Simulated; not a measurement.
# Ba2PtAu2, PBE: a self-consistent calculation at fixed positions

Program: an electronic-structure code (development build), plane waves with its own PAW datasets. The cell is a known structure type with other elements put in, then strained and with its atoms displaced. It was generated, and needn't be a real material.

## Input

Lengths are in Å, energies in eV and positions fractional. Keys for the starting density, mixing and convergence are left out.

```yaml
crystal:
  lattice:
    - [0.024457, -0.003917, 3.531801]
    - [4.679208, -3.504411, 1.80168]
    - [4.664973, 3.517939, -1.737846]
  atoms:
    - { symbol: Ba, position: [0.500227, 0.683627, 0.675383] }
    - { symbol: Ba, position: [0.476275, 0.303023, 0.287109] }
    - { symbol: Pt, position: [0.958608, 0.008391, 0.007748] }
    - { symbol: Au, position: [0.666988, 0.810502, 0.204904] }
    - { symbol: Au, position: [0.280386, 0.208315, 0.795128] }
kpoints:
  mp_grid: { grid: [6, 3, 3], shift: [0.0, 0.5, 0.0] }
magnetization:
  spin_polarized: false
scf:
  occupations: { method: fermi_dirac }
  lower_state_search: "off"
hamiltonian:
  pseudopotentials: { kind: paw }
  xc: pbe
basis:
  ecutwfc: 420
```

## Result

- Free energy: -50717.2546 eV per cell, -10143.4509 eV per atom (its zero depends on the PAW datasets)
- Energy extrapolated to zero smearing: -50717.2105 eV per cell
- Valence electrons: 76
- k-points at the start of the run: 28
- Spin: not polarised

Electrons near each atom are the smooth valence density's integral over a sphere (radii in Å: Ba 1.40, Pt 1.40, Au 1.40). The spheres may overlap, only waves up to 11 Å⁻¹ are summed, and the values aren't ionic charges.

| Atom | Electrons |
|---|---|
| Ba 1 | 7.49 |
| Ba 2 | 7.50 |
| Pt 3 | 18.14 |
| Au 4 | 18.61 |
| Au 5 | 18.53 |

Long-wave Fourier components of the smooth valence density, as its integral over the cell times exp(-iG·r), in electrons:

| h k l | d, Å | Re | Im |
|---|---|---|---|
| 0 0 1 | 5.620 | 19.7 | -1.34 |
| 0 1 0 | 5.604 | 20.6 | -1.66 |
| 0 1 1 | 4.672 | 36.3 | -4.78 |
| 0 1 -1 | 3.509 | -0.66 | 0.56 |
| 1 1 0 | 3.319 | -11.3 | 0.03 |
| 1 0 -1 | 3.288 | -10.3 | -0.71 |
| 1 1 -1 | 3.158 | -2.32 | 2.27 |
| 1 0 0 | 3.152 | -4.73 | 0.98 |
| 0 1 2 | 2.850 | 20.6 | -0.41 |
| 0 2 1 | 2.844 | 23.1 | -1.44 |
| 0 0 2 | 2.810 | -12.9 | -2.04 |
| 0 2 0 | 2.802 | -11.8 | 0.66 |
| 1 2 0 | 2.630 | 7.66 | 1.81 |
| 1 1 1 | 2.629 | 7.07 | 1.77 |

This state isn't known to be the ground state.
